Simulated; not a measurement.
# Sb4RhV2B, r2SCAN: a self-consistent calculation at fixed positions

Program: an electronic-structure code (development build), plane waves with its own PAW datasets. The cell is a crystal's, with a point defect. It was generated, and needn't be a real material.

## Input

Lengths are in Å, energies in eV and positions fractional. Keys for the starting density, mixing and convergence are left out.

```yaml
crystal:
  lattice:
    - [0.008522, 0.099607, 5.741002]
    - [3.773011, -3.577209, 2.813236]
    - [3.656862, 3.469582, -2.80252]
  atoms:
    - { symbol: Sb, position: [0.291684, 0.005056, 0.596372] }
    - { symbol: Sb, position: [0.304625, 0.393541, 0.012302] }
    - { symbol: Sb, position: [0.695541, 0.005541, 0.397684] }
    - { symbol: Sb, position: [0.699984, 0.609912, 0.005011] }
    - { symbol: Rh, position: [0.009038, 0.99576, 0.003093] }
    - { symbol: V, position: [0.757435, 0.499712, 0.507201] }
    - { symbol: V, position: [0.248042, 0.501444, 0.50356] }
    - { symbol: B, position: [0.238339, 0.213691, 0.222983] }
kpoints:
  mp_grid: { grid: [4, 4, 4], shift: [0.0, 0.5, 0.5] }
magnetization:
  spin_polarized: false
scf:
  occupations: { method: fermi_dirac }
  lower_state_search: "off"
hamiltonian:
  pseudopotentials: { kind: paw }
  xc: r2scan
basis:
  ecutwfc: 500
```

## Result

- Free energy: -38395.7449 eV per cell, -4799.4681 eV per atom (its zero depends on the PAW datasets)
- Energy extrapolated to zero smearing: -38395.6145 eV per cell
- Valence electrons: 106
- k-points at the start of the run: 32
- Spin: not polarised

Electrons near each atom are the smooth valence density's integral over a sphere (radii in Å: Sb 1.40, Rh 1.40, V 1.40, B 1.15). The spheres may overlap, only waves up to 11 Å⁻¹ are summed, and the values aren't ionic charges.

| Atom | Electrons |
|---|---|
| Sb 1 | 13.17 |
| Sb 2 | 13.41 |
| Sb 3 | 13.35 |
| Sb 4 | 13.16 |
| Rh 5 | 16.10 |
| V 6 | 11.91 |
| V 7 | 12.12 |
| B 8 | 3.34 |

Long-wave Fourier components of the smooth valence density, as its integral over the cell times exp(-iG·r), in electrons:

| h k l | d, Å | Re | Im |
|---|---|---|---|
| 0 1 0 | 5.226 | -1.55 | -2.47 |
| 0 0 1 | 5.073 | -2.49 | -3.55 |
| 1 0 0 | 4.551 | 0.23 | -3.17 |
| 1 1 0 | 4.549 | -3.56 | -0.93 |
| 1 0 -1 | 4.533 | 1.34 | -1.17 |
| 1 1 -1 | 4.399 | -1.38 | -2.45 |
| 0 1 1 | 3.714 | -3.28 | -0.01 |
| 0 1 -1 | 3.570 | 0.99 | 1.42 |
| 1 -1 -1 | 2.900 | 20.1 | 1.07 |
| 1 -1 0 | 2.869 | 20.5 | -1.47 |
| 2 1 -1 | 2.869 | 27.2 | -0.23 |
| 1 2 0 | 2.868 | 19.7 | 0.61 |
| 1 1 1 | 2.855 | 18.5 | 1.31 |
| 1 0 1 | 2.822 | 15.8 | 0.09 |

This state isn't known to be the ground state.
